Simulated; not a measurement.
# GaClN2H6, a composed functional: a self-consistent calculation at fixed positions

Program: an electronic-structure code (development build), plane waves with its own PAW datasets. The system is an isolated atom, molecule or cluster in a periodic box.

## Input

Lengths are in Å, energies in eV and positions fractional. Keys for the starting density, mixing and convergence are left out.

```yaml
crystal:
  lattice:
    - [14.461374, 0.0, 0.0]
    - [0.0, 12.448243, 0.0]
    - [0.0, 0.0, 14.601909]
  atoms:
    - { symbol: Ga, position: [0.533647146, 0.466142352, 0.526407115] }
    - { symbol: Cl, position: [0.636996891, 0.423143627, 0.640490587] }
    - { symbol: "N", position: [0.581518927, 0.471890063, 0.408502492] }
    - { symbol: H, position: [0.602376574, 0.544338932, 0.385155817] }
    - { symbol: H, position: [0.634066375, 0.421707997, 0.39219459] }
    - { symbol: H, position: [0.526326044, 0.460116899, 0.359509413] }
    - { symbol: "N", position: [0.409383096, 0.501170516, 0.557781961] }
    - { symbol: H, position: [0.407285065, 0.578292003, 0.572710039] }
    - { symbol: H, position: [0.363003109, 0.486924551, 0.509470603] }
    - { symbol: H, position: [0.389265571, 0.468214903, 0.615661435] }
kpoints:
  mp_grid: { grid: [1, 1, 1], shift: [0, 0, 0] }
magnetization:
  spin_polarized: false
scf:
  occupations: { method: fermi_dirac, width: 0.0628 }
hamiltonian:
  pseudopotentials: { kind: paw }
  xc:
    exchange: pbe
    correlation: pbe
    exx: { coeff: 0.122, omega: 0.249 }
basis:
  ecutwfc: 420
```

## Result

- Free energy: -5725.9960 eV per cell, -572.5996 eV per atom (its zero depends on the PAW datasets)
- Valence electrons: 36
- k-points at the start of the run: 1
- Spin: not polarised

Electrons near each atom are the smooth valence density's integral over a sphere (radii in Å: Ga 1.40, Cl 1.28, N 1.02, H 0.66). The spheres may overlap, only waves up to 11 Å⁻¹ are summed, and the values aren't ionic charges.

| Atom | Electrons |
|---|---|
| Ga 1 | 12.52 |
| Cl 2 | 6.19 |
| N 3 | 5.54 |
| H 4 | 0.96 |
| H 5 | 0.96 |
| H 6 | 0.84 |
| N 7 | 5.66 |
| H 8 | 1.02 |
| H 9 | 1.00 |
| H 10 | 1.02 |

Long-wave Fourier components of the smooth valence density, as its integral over the cell times exp(-iG·r), in electrons:

| h k l | d, Å | Re | Im |
|---|---|---|---|
| 0 0 1 | 14.602 | -30.2 | 5.79 |
| 1 0 0 | 14.461 | -29.8 | 7.37 |
| 0 1 0 | 12.448 | -33.3 | -6.96 |
| 1 0 1 | 10.275 | 24.7 | -8.73 |
| 1 0 -1 | 10.275 | 26.3 | -1.00 |
| 0 1 1 | 9.473 | 30.2 | 0.35 |
| 0 1 -1 | 9.473 | 26.1 | 10.3 |
| 1 1 0 | 9.434 | 31.4 | -0.93 |
| 1 -1 0 | 9.434 | 24.1 | -11.8 |
| 1 1 1 | 7.924 | -27.4 | 4.81 |
| 1 1 -1 | 7.924 | -25.5 | -5.07 |
| 1 -1 1 | 7.924 | -19.7 | 10.4 |
| 1 -1 -1 | 7.924 | -23.0 | 6.79 |
| 0 0 2 | 7.301 | 17.1 | -8.15 |

This state isn't known to be the ground state.
